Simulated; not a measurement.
# SmBa, r2SCAN: a self-consistent calculation at fixed positions

Program: an electronic-structure code (development build), plane waves with its own PAW datasets. The cell is a known structure type with other elements put in, at an estimated volume. It was generated, and needn't be a real material.

## Input

Lengths are in Å, energies in eV and positions fractional. Keys for the starting density, mixing and convergence are left out.

```yaml
crystal:
  lattice:
    - [0.0, 3.15072488, 3.15072488]
    - [3.15072488, 0.0, 3.15072488]
    - [3.15072488, 3.15072488, 0.0]
  atoms:
    - { symbol: Sm, position: [0.0, 0.0, 0.0] }
    - { symbol: Ba, position: [0.5, 0.5, 0.5] }
kpoints:
  mp_grid: { grid: [5, 5, 5], shift: [0.0, 0.0, 0.0] }
magnetization:
  spin_polarized: false
scf:
  occupations: { method: fermi_dirac }
  lower_state_search: standard
hamiltonian:
  pseudopotentials: { kind: paw }
  xc: r2scan
basis:
  ecutwfc: 500
```

## Result

- Free energy: -14215.9552 eV per cell, -7107.9776 eV per atom (its zero depends on the PAW datasets)
- Energy extrapolated to zero smearing: -14215.8974 eV per cell
- Valence electrons: 26
- k-points at the start of the run: 63 (the crystal's symmetry wasn't imposed)
- Spin: not polarised

Electrons near each atom are the smooth valence density's integral over a sphere (radii in Å: Sm 1.40, Ba 1.40). The spheres may overlap, only waves up to 11 Å⁻¹ are summed, and the values aren't ionic charges.

| Atom | Electrons |
|---|---|
| Sm 1 | 13.92 |
| Ba 2 | 7.61 |

Long-wave Fourier components of the smooth valence density, as its integral over the cell times exp(-iG·r), in electrons:

| h k l | d, Å | Re | Im |
|---|---|---|---|
| 0 0 1 | 3.638 | 5.62 | 0.00 |
| 0 1 0 | 3.638 | 5.62 | 0.00 |
| 1 0 0 | 3.638 | 5.62 | 0.00 |
| 1 1 1 | 3.638 | 5.62 | 0.00 |
| 0 1 1 | 3.151 | 12.6 | 0.00 |
| 1 0 1 | 3.151 | 12.6 | 0.00 |
| 1 1 0 | 3.151 | 12.6 | 0.00 |
| 0 1 -1 | 2.228 | 7.74 | 0.00 |
| 1 0 -1 | 2.228 | 7.74 | 0.00 |
| 1 1 2 | 2.228 | 7.74 | 0.00 |
| 1 2 1 | 2.228 | 7.74 | 0.00 |
| 1 -1 0 | 2.228 | 7.74 | 0.00 |
| 2 1 1 | 2.228 | 7.74 | 0.00 |
| 0 1 2 | 1.900 | 4.02 | 0.00 |

This state isn't known to be the ground state.
